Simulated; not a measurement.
# W, revPBE +U: a self-consistent calculation at fixed positions

Program: an electronic-structure code (development build), plane waves with its own PAW datasets. The cell matches entry 9006500 of the Crystallography Open Database, at 1.004 times its volume per atom.

## Input

Lengths are in Å, energies in eV and positions fractional. Keys for the starting density, mixing and convergence are left out.

```yaml
crystal:
  lattice:
    - [-1.60102832, 1.60102832, 1.60102832]
    - [1.60102832, -1.60102832, 1.60102832]
    - [1.60102832, 1.60102832, -1.60102832]
  atoms:
    - { symbol: W, position: [0.0, 0.0, 0.0] }
kpoints:
  mp_grid: { grid: [8, 8, 8], shift: [0.0, 0.0, 0.0] }
magnetization:
  spin_polarized: false
scf:
  occupations: { method: fermi_dirac }
  lower_state_search: "off"
hamiltonian:
  pseudopotentials: { kind: paw }
  xc: revpbe
  hubbard:
    projectors: all-electron-ortho-atomic
    sites: [{ species: W, l: d, u_eff: 0.91 }]
basis:
  ecutwfc: 420
```

## Result

- Free energy: -10392.7798 eV per cell, -10392.7798 eV per atom (its zero depends on the PAW datasets)
- Energy extrapolated to zero smearing: -10392.7763 eV per cell
- Valence electrons: 14
- k-points at the start of the run: 29
- Spin: not polarised

Electrons near each atom are the smooth valence density's integral over a sphere (radii in Å: W 1.40). The spheres may overlap, only waves up to 11 Å⁻¹ are summed, and the values aren't ionic charges.

| Atom | Electrons |
|---|---|
| W 1 | 12.58 |

Eigenvalues of the Hubbard occupation matrices (for one spin):

- W 1 5d: 0.40 0.40 0.57 0.57 0.57

Long-wave Fourier components of the smooth valence density, as its integral over the cell times exp(-iG·r), in electrons:

| h k l | d, Å | Re | Im |
|---|---|---|---|
| 0 0 1 | 2.264 | 4.87 | 0.00 |
| 0 1 0 | 2.264 | 4.87 | 0.00 |
| 0 1 -1 | 2.264 | 4.87 | 0.00 |
| 1 0 0 | 2.264 | 4.87 | 0.00 |
| 1 0 -1 | 2.264 | 4.87 | 0.00 |
| 1 -1 0 | 2.264 | 4.87 | 0.00 |
| 1 1 -1 | 1.601 | 2.20 | 0.00 |
| 1 -1 1 | 1.601 | 2.20 | 0.00 |
| 1 -1 -1 | 1.601 | 2.20 | 0.00 |
| 0 1 1 | 1.307 | 1.08 | 0.00 |
| 0 1 -2 | 1.307 | 1.08 | 0.00 |
| 0 2 -1 | 1.307 | 1.08 | 0.00 |
| 1 0 1 | 1.307 | 1.08 | 0.00 |
| 1 0 -2 | 1.307 | 1.08 | 0.00 |

This state isn't known to be the ground state.
